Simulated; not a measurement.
# IVCa3, B3LYP: a self-consistent calculation at fixed positions

Program: an electronic-structure code (development build), plane waves with its own PAW datasets. The cell is a known structure type with other elements put in, at an estimated volume. It was generated, and needn't be a real material.

## Input

Lengths are in Å, energies in eV and positions fractional. Keys for the starting density, mixing and convergence are left out.

```yaml
crystal:
  lattice:
    - [5.12237531, 0.0, 0.0]
    - [0.0, 5.12237531, 0.0]
    - [0.0, 0.0, 5.12237531]
  atoms:
    - { symbol: I, position: [0.5, 0.5, 0.5] }
    - { symbol: V, position: [0.0, 0.0, 0.0], spin: 2.0 }
    - { symbol: Ca, position: [0.0, 0.5, 0.5] }
    - { symbol: Ca, position: [0.5, 0.0, 0.5] }
    - { symbol: Ca, position: [0.5, 0.5, 0.0] }
kpoints:
  mp_grid: { grid: [4, 4, 4], shift: [0, 0, 0] }
magnetization:
  spin_polarized: true
scf:
  occupations: { method: gaussian, width: 0.0673 }
hamiltonian:
  pseudopotentials: { kind: paw }
  xc: b3lyp
basis:
  ecutwfc: 420
```

## Result

- Free energy: -15908.7251 eV per cell, -3181.7450 eV per atom (its zero depends on the PAW datasets)
- Energy extrapolated to zero smearing: -15908.7244 eV per cell
- Valence electrons: 60
- k-points at the start of the run: 10
- Spin: collinear
- Total spin moment of the cell: about 2.8 μB

Electrons near each atom are the smooth valence density's integral over a sphere (radii in Å: I 1.40, V 1.40, Ca 1.40). The spheres may overlap, only waves up to 11 Å⁻¹ are summed, and the values aren't ionic charges. The spin moments are the program's own, from other spheres that don't overlap.

| Atom | Electrons | Spin moment, μB |
|---|---|---|
| I 1 | 15.75 | -0.01 |
| V 2 | 11.58 | 3.10 |
| Ca 3 | 8.76 | -0.06 |
| Ca 4 | 8.76 | -0.06 |
| Ca 5 | 8.76 | -0.06 |

Long-wave Fourier components of the smooth valence density, as its integral over the cell times exp(-iG·r), in electrons:

| h k l | d, Å | Re | Im |
|---|---|---|---|
| 0 0 1 | 5.122 | -10.7 | 0.00 |
| 0 1 0 | 5.122 | -10.7 | 0.00 |
| 1 0 0 | 5.122 | -10.7 | 0.00 |
| 0 1 1 | 3.622 | 14.5 | 0.00 |
| 0 1 -1 | 3.622 | 14.5 | 0.00 |
| 1 0 1 | 3.622 | 14.5 | 0.00 |
| 1 0 -1 | 3.622 | 14.5 | 0.00 |
| 1 1 0 | 3.622 | 14.5 | 0.00 |
| 1 -1 0 | 3.622 | 14.5 | 0.00 |
| 1 1 1 | 2.957 | 14.6 | 0.00 |
| 1 1 -1 | 2.957 | 14.6 | 0.00 |
| 1 -1 1 | 2.957 | 14.6 | 0.00 |
| 1 -1 -1 | 2.957 | 14.6 | 0.00 |
| 0 0 2 | 2.561 | 30.9 | 0.00 |

A later search on this cell and these settings reached a state 10 meV per atom lower, so the state above isn't the ground state.
